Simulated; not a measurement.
# Sr4H8, r2SCAN: a self-consistent calculation at fixed positions

Program: an electronic-structure code (development build), plane waves with its own PAW datasets. The cell is strained, with displaced atoms. It was generated, and needn't be a real material.

## Input

Lengths are in Å, energies in eV and positions fractional. Keys for the starting density, mixing and convergence are left out.

```yaml
crystal:
  lattice:
    - [7.3962, -0.13253, 0.035261]
    - [-0.114861, 6.20079, 0.00649]
    - [0.018608, 0.003951, 3.806466]
  atoms:
    - { symbol: Sr, position: [0.007199, 0.248412, 0.238558] }
    - { symbol: Sr, position: [0.993374, 0.767315, 0.746721] }
    - { symbol: Sr, position: [0.516112, 0.251915, 0.74887] }
    - { symbol: Sr, position: [0.489279, 0.732552, 0.229359] }
    - { symbol: H, position: [0.423161, 0.231901, 0.248578] }
    - { symbol: H, position: [0.578909, 0.754157, 0.75082] }
    - { symbol: H, position: [0.937134, 0.261148, 0.741774] }
    - { symbol: H, position: [0.08508, 0.733779, 0.242912] }
    - { symbol: H, position: [0.738663, 0.002689, 0.242651] }
    - { symbol: H, position: [0.256949, 0.997092, 0.766966] }
    - { symbol: H, position: [0.228306, 0.506311, 0.769562] }
    - { symbol: H, position: [0.757278, 0.506045, 0.261173] }
kpoints:
  mp_grid: { grid: [3, 3, 5], shift: [0.0, 0.5, 0.5] }
magnetization:
  spin_polarized: false
scf:
  occupations: { method: fermi_dirac }
  lower_state_search: "off"
hamiltonian:
  pseudopotentials: { kind: paw }
  xc: r2scan
basis:
  ecutwfc: 500
```

## Result

- Free energy: -14351.3548 eV per cell, -1195.9462 eV per atom (its zero depends on the PAW datasets)
- Energy extrapolated to zero smearing: -14351.3548 eV per cell
- Valence electrons: 48
- k-points at the start of the run: 23
- Spin: not polarised

Electrons near each atom are the smooth valence density's integral over a sphere (radii in Å: Sr 1.40, H 0.66). The spheres may overlap, only waves up to 11 Å⁻¹ are summed, and the values aren't ionic charges.

| Atom | Electrons |
|---|---|
| Sr 1 | 8.16 |
| Sr 2 | 8.14 |
| Sr 3 | 8.13 |
| Sr 4 | 8.14 |
| H 5 | 0.73 |
| H 6 | 0.74 |
| H 7 | 0.75 |
| H 8 | 0.73 |
| H 9 | 0.63 |
| H 10 | 0.64 |
| H 11 | 0.63 |
| H 12 | 0.63 |

Long-wave Fourier components of the smooth valence density, as the integral over the cell of the density times exp(-iG·r), in electrons:

| h k l | d, Å | Re | Im |
|---|---|---|---|
| 1 0 0 | 7.392 | 0.14 | 0.13 |
| 0 1 0 | 6.198 | -0.06 | 0.00 |
| 1 -1 0 | 4.837 | 0.51 | 0.13 |
| 1 1 0 | 4.666 | 1.59 | -0.04 |
| 0 0 1 | 3.806 | 1.20 | 0.06 |
| 2 0 0 | 3.696 | 21.1 | -0.81 |
| 1 0 1 | 3.397 | 0.06 | -0.18 |
| 1 0 -1 | 3.371 | -0.80 | -0.51 |
| 0 1 1 | 3.247 | -0.06 | 1.25 |
| 0 1 -1 | 3.240 | 0.08 | -0.67 |
| 2 -1 0 | 3.227 | -0.43 | 0.48 |
| 2 1 0 | 3.125 | 0.30 | -0.08 |
| 0 2 0 | 3.099 | -19.5 | -0.33 |
| 1 -1 1 | 2.998 | 15.4 | 1.02 |

This state isn't known to be the ground state.
